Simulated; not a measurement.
# Tm4S6, PBE: a self-consistent calculation at fixed positions

Program: an electronic-structure code (development build), plane waves with its own PAW datasets. The cell matches entry 9007753 of the Crystallography Open Database, at 0.990 times its volume per atom.

## Input

Lengths are in Å, energies in eV and positions fractional. Keys for the starting density, mixing and convergence are left out.

```yaml
crystal:
  lattice:
    - [6.745029, 0.0, 0.0]
    - [-3.372515, 5.841367, 0.0]
    - [-3.372515, 1.947119, 6.058039]
  atoms:
    - { symbol: Tm, position: [0.35007, 0.64993, 0.05021] }
    - { symbol: Tm, position: [0.14993, 0.85007, 0.44979] }
    - { symbol: Tm, position: [0.64993, 0.35007, 0.94979] }
    - { symbol: Tm, position: [0.85007, 0.14993, 0.55021] }
    - { symbol: S, position: [0.5526, 0.75, 0.75] }
    - { symbol: S, position: [0.25, 0.0526, 0.75] }
    - { symbol: S, position: [0.9474, 0.4474, 0.75] }
    - { symbol: S, position: [0.4474, 0.25, 0.25] }
    - { symbol: S, position: [0.75, 0.9474, 0.25] }
    - { symbol: S, position: [0.0526, 0.5526, 0.25] }
kpoints:
  mp_grid: { grid: [3, 3, 3], shift: [0.0, 0.0, 0.5] }
magnetization:
  spin_polarized: false
scf:
  occupations: { method: fermi_dirac }
  lower_state_search: "off"
hamiltonian:
  pseudopotentials: { kind: paw }
  xc: pbe
basis:
  ecutwfc: 420
```

## Result

- Free energy: -57074.8925 eV per cell, -5707.4893 eV per atom (its zero depends on the PAW datasets)
- Energy extrapolated to zero smearing: -57074.1297 eV per cell
- Valence electrons: 128
- k-points at the start of the run: 6
- Spin: not polarised

Electrons near each atom are the smooth valence density's integral over a sphere (radii in Å: Tm 1.40, S 1.32). The spheres may overlap, only waves up to 11 Å⁻¹ are summed, and the values aren't ionic charges.

| Atom | Electrons |
|---|---|
| Tm 1 | 20.88 |
| Tm 2 | 20.88 |
| Tm 3 | 20.88 |
| Tm 4 | 20.88 |
| S 5 | 5.40 |
| S 6 | 5.40 |
| S 7 | 5.40 |
| S 8 | 5.40 |
| S 9 | 5.40 |
| S 10 | 5.40 |

Long-wave Fourier components of the smooth valence density, as its integral over the cell times exp(-iG·r), in electrons:

| h k l | d, Å | Re | Im |
|---|---|---|---|
| 0 1 1 | 4.914 | -27.0 | 0.00 |
| 1 0 -1 | 4.914 | -27.0 | 0.00 |
| 1 -1 0 | 4.914 | -27.0 | 0.00 |
| 1 0 1 | 3.586 | -53.2 | 0.00 |
| 0 1 -1 | 3.586 | -53.2 | 0.00 |
| 1 -1 -2 | 3.586 | -53.2 | 0.00 |
| 2 -1 -1 | 3.373 | 57.6 | 0.00 |
| 1 1 0 | 3.373 | 57.6 | 0.00 |
| 1 -2 -1 | 3.373 | 57.6 | 0.00 |
| 0 0 2 | 3.029 | 34.9 | 0.00 |
| 2 -1 0 | 2.947 | -13.0 | 0.00 |
| 2 -1 -2 | 2.947 | 13.0 | 0.00 |
| 1 1 1 | 2.947 | 13.0 | 0.00 |
| 1 1 -1 | 2.947 | -13.0 | 0.00 |

This state isn't known to be the ground state.
